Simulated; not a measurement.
# Os2Y2Cd2Te6, a composed functional: a self-consistent calculation at fixed positions

Program: an electronic-structure code (development build), plane waves with its own PAW datasets. The cell is a known structure type with other elements put in, at an estimated volume. It was generated, and needn't be a real material.

## Input

Lengths are in Å, energies in eV and positions fractional. Keys for the starting density, mixing and convergence are left out.

```yaml
crystal:
  lattice:
    - [4.293102, 0.0, 0.0]
    - [2.146551, -7.122409, 0.0]
    - [0.0, 0.0, -10.869632]
  atoms:
    - { symbol: Os, position: [0.75483, 0.49034, 0.75] }
    - { symbol: Os, position: [0.24517, 0.50966, 0.25] }
    - { symbol: "Y", position: [0.0, 0.0, 0.0] }
    - { symbol: "Y", position: [0.0, 0.0, 0.5] }
    - { symbol: Cd, position: [0.46833, 0.06334, 0.75] }
    - { symbol: Cd, position: [0.53167, 0.93666, 0.25] }
    - { symbol: Te, position: [0.36053, 0.27894, 0.94967] }
    - { symbol: Te, position: [0.63947, 0.72106, 0.44967] }
    - { symbol: Te, position: [0.63947, 0.72106, 0.05033] }
    - { symbol: Te, position: [0.36053, 0.27894, 0.55033] }
    - { symbol: Te, position: [0.07954, 0.84092, 0.75] }
    - { symbol: Te, position: [0.92046, 0.15908, 0.25] }
kpoints:
  mp_grid: { grid: [5, 3, 2], shift: [0.5, 0.0, 0.0] }
magnetization:
  spin_polarized: false
scf:
  occupations: { method: cold, width: 0.0816 }
  lower_state_search: "off"
hamiltonian:
  pseudopotentials: { kind: paw }
  xc: { exchange: r2scan, correlation: pbesol }
basis:
  ecutwfc: 500
```

## Result

- Free energy: -89128.4302 eV per cell, -7427.3692 eV per atom (its zero depends on the PAW datasets)
- Energy extrapolated to zero smearing: -89128.4316 eV per cell
- Valence electrons: 190
- k-points at the start of the run: 16
- Spin: not polarised

Electrons near each atom are the smooth valence density's integral over a sphere (radii in Å: Os 1.40, Y 1.40, Cd 1.40, Te 1.40). The spheres may overlap, only waves up to 11 Å⁻¹ are summed, and the values aren't ionic charges.

| Atom | Electrons |
|---|---|
| Os 1 | 14.22 |
| Os 2 | 14.22 |
| Y 3 | 8.92 |
| Y 4 | 8.92 |
| Cd 5 | 19.00 |
| Cd 6 | 19.00 |
| Te 7 | 14.21 |
| Te 8 | 14.21 |
| Te 9 | 14.21 |
| Te 10 | 14.21 |
| Te 11 | 14.32 |
| Te 12 | 14.32 |

Long-wave Fourier components of the smooth valence density, as its integral over the cell times exp(-iG·r), in electrons:

| h k l | d, Å | Re | Im |
|---|---|---|---|
| 0 1 0 | 7.122 | 28.8 | 0.00 |
| 0 1 1 | 5.957 | 9.17 | 0.00 |
| 0 1 -1 | 5.957 | -9.17 | 0.00 |
| 0 0 2 | 5.435 | -28.3 | 0.00 |
| 0 1 2 | 4.321 | -11.5 | 0.00 |
| 0 1 -2 | 4.321 | -11.5 | 0.00 |
| 1 0 0 | 4.111 | -25.9 | 0.00 |
| 1 1 0 | 4.111 | -26.0 | 0.00 |
| 1 0 1 | 3.845 | 5.38 | 0.00 |
| 1 0 -1 | 3.845 | -5.38 | 0.00 |
| 1 1 1 | 3.845 | -5.41 | 0.00 |
| 1 1 -1 | 3.845 | 5.41 | 0.00 |
| 0 2 0 | 3.561 | 4.93 | 0.00 |
| 0 2 1 | 3.384 | -5.26 | 0.00 |

This state isn't known to be the ground state.
